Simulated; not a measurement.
# Na2Yb2S4, r2SCAN: a self-consistent calculation at fixed positions

Program: an electronic-structure code (development build), plane waves with its own PAW datasets. The cell is disordered. It was generated, and needn't be a real material.

## Input

Lengths are in Å, energies in eV and positions fractional. Keys for the starting density, mixing and convergence are left out.

```yaml
crystal:
  lattice:
    - [6.695447, 0.71643, -0.500824]
    - [0.023759, 5.978819, -0.031404]
    - [0.83493, 1.452458, 4.492697]
  atoms:
    - { symbol: Na, position: [0.892322, 0.018193, 0.636683] }
    - { symbol: Na, position: [0.299708, 0.65721, 0.595869] }
    - { symbol: Yb, position: [0.005998, 0.588638, 0.183247] }
    - { symbol: Yb, position: [0.428331, 0.005734, 0.921058] }
    - { symbol: S, position: [0.659425, 0.81518, 0.394738] }
    - { symbol: S, position: [0.252764, 0.1751, 0.391326] }
    - { symbol: S, position: [0.63368, 0.402943, 0.459149] }
    - { symbol: S, position: [0.859285, 0.421739, 0.779701] }
kpoints:
  mp_grid: { grid: [3, 3, 4], shift: [0.5, 0.5, 0.5] }
magnetization:
  spin_polarized: false
scf:
  occupations: { method: gaussian, width: 0.2357 }
  lower_state_search: standard
hamiltonian:
  pseudopotentials: { kind: paw }
  xc: r2scan
basis:
  ecutwfc: 500
```

## Result

- Free energy: -34218.1899 eV per cell, -4277.2737 eV per atom (its zero depends on the PAW datasets)
- Energy extrapolated to zero smearing: -34218.0908 eV per cell
- Valence electrons: 90
- k-points at the start of the run: 18
- Spin: not polarised

Electrons near each atom are the smooth valence density's integral over a sphere (radii in Å: Na 1.40, Yb 1.40, S 1.32). The spheres may overlap, only waves up to 11 Å⁻¹ are summed, and the values aren't ionic charges.

| Atom | Electrons |
|---|---|
| Na 1 | 8.42 |
| Na 2 | 8.39 |
| Yb 3 | 22.07 |
| Yb 4 | 21.98 |
| S 5 | 5.37 |
| S 6 | 5.34 |
| S 7 | 5.27 |
| S 8 | 5.34 |

Long-wave Fourier components of the smooth valence density, as its integral over the cell times exp(-iG·r), in electrons:

| h k l | d, Å | Re | Im |
|---|---|---|---|
| 1 0 0 | 6.672 | 3.06 | -6.01 |
| 0 1 0 | 5.690 | 2.70 | 11.1 |
| 0 0 1 | 4.549 | 4.15 | -0.93 |
| 1 1 0 | 4.497 | -25.5 | 1.40 |
| 0 1 1 | 4.191 | 16.5 | 23.2 |
| 1 -1 0 | 4.179 | -30.5 | -11.4 |
| 1 0 1 | 3.963 | -3.49 | -24.2 |
| 1 1 1 | 3.824 | -17.9 | 12.6 |
| 1 0 -1 | 3.583 | -5.92 | 11.3 |
| 2 0 0 | 3.336 | 18.7 | 20.5 |
| 1 -1 -1 | 3.326 | -14.1 | -18.6 |
| 0 1 -1 | 3.139 | 0.64 | -20.4 |
| 2 1 0 | 2.976 | 0.16 | 22.3 |
| 1 -1 1 | 2.878 | -30.6 | -13.2 |

This state isn't known to be the ground state.
